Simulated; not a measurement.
# Th2O2S2, PBE: a self-consistent calculation at fixed positions

Program: an electronic-structure code (development build), plane waves with its own PAW datasets. The cell matches entry 9009185 of the Crystallography Open Database, at 1.045 times its volume per atom.

## Input

Lengths are in Å, energies in eV and positions fractional. Keys for the starting density, mixing and convergence are left out.

```yaml
crystal:
  lattice:
    - [4.021846, 0.0, 0.0]
    - [0.0, 4.021846, 0.0]
    - [0.0, 0.0, 6.84617]
  atoms:
    - { symbol: Th, position: [0.0, 0.5, 0.2] }
    - { symbol: Th, position: [0.5, 0.0, 0.8] }
    - { symbol: O, position: [0.0, 0.0, 0.0] }
    - { symbol: O, position: [0.5, 0.5, 0.0] }
    - { symbol: S, position: [0.0, 0.5, 0.647] }
    - { symbol: S, position: [0.5, 0.0, 0.353] }
kpoints:
  mp_grid: { grid: [5, 5, 3], shift: [0.0, 0.0, 0.0] }
magnetization:
  spin_polarized: false
scf:
  occupations: { method: fermi_dirac }
  lower_state_search: "off"
hamiltonian:
  pseudopotentials: { kind: paw }
  xc: pbe
basis:
  ecutwfc: 420
```

## Result

- Free energy: -29419.4979 eV per cell, -4903.2497 eV per atom (its zero depends on the PAW datasets)
- Energy extrapolated to zero smearing: -29419.4978 eV per cell
- Valence electrons: 48
- k-points at the start of the run: 12
- Spin: not polarised

Electrons near each atom are the smooth valence density's integral over a sphere (radii in Å: Th 1.40, O 0.95, S 1.32). The spheres may overlap, only waves up to 11 Å⁻¹ are summed, and the values aren't ionic charges.

| Atom | Electrons |
|---|---|
| Th 1 | 8.48 |
| Th 2 | 8.48 |
| O 3 | 5.72 |
| O 4 | 5.72 |
| S 5 | 5.39 |
| S 6 | 5.39 |

Long-wave Fourier components of the smooth valence density, as its integral over the cell times exp(-iG·r), in electrons:

| h k l | d, Å | Re | Im |
|---|---|---|---|
| 0 0 1 | 6.846 | 10.9 | 0.00 |
| 0 1 1 | 3.468 | 0.00 | 4.06 |
| 0 1 -1 | 3.468 | 0.00 | -4.06 |
| 1 0 1 | 3.468 | 0.00 | -4.06 |
| 1 0 -1 | 3.468 | 0.00 | 4.06 |
| 0 0 2 | 3.423 | 0.11 | 0.00 |
| 1 1 0 | 2.844 | -3.00 | 0.00 |
| 1 -1 0 | 2.844 | -3.00 | 0.00 |
| 1 1 1 | 2.626 | 8.94 | 0.00 |
| 1 1 -1 | 2.626 | 8.94 | 0.00 |
| 1 -1 1 | 2.626 | 8.94 | 0.00 |
| 1 -1 -1 | 2.626 | 8.94 | 0.00 |
| 0 1 2 | 2.607 | 0.00 | 7.17 |
| 0 1 -2 | 2.607 | 0.00 | -7.17 |

This state isn't known to be the ground state.
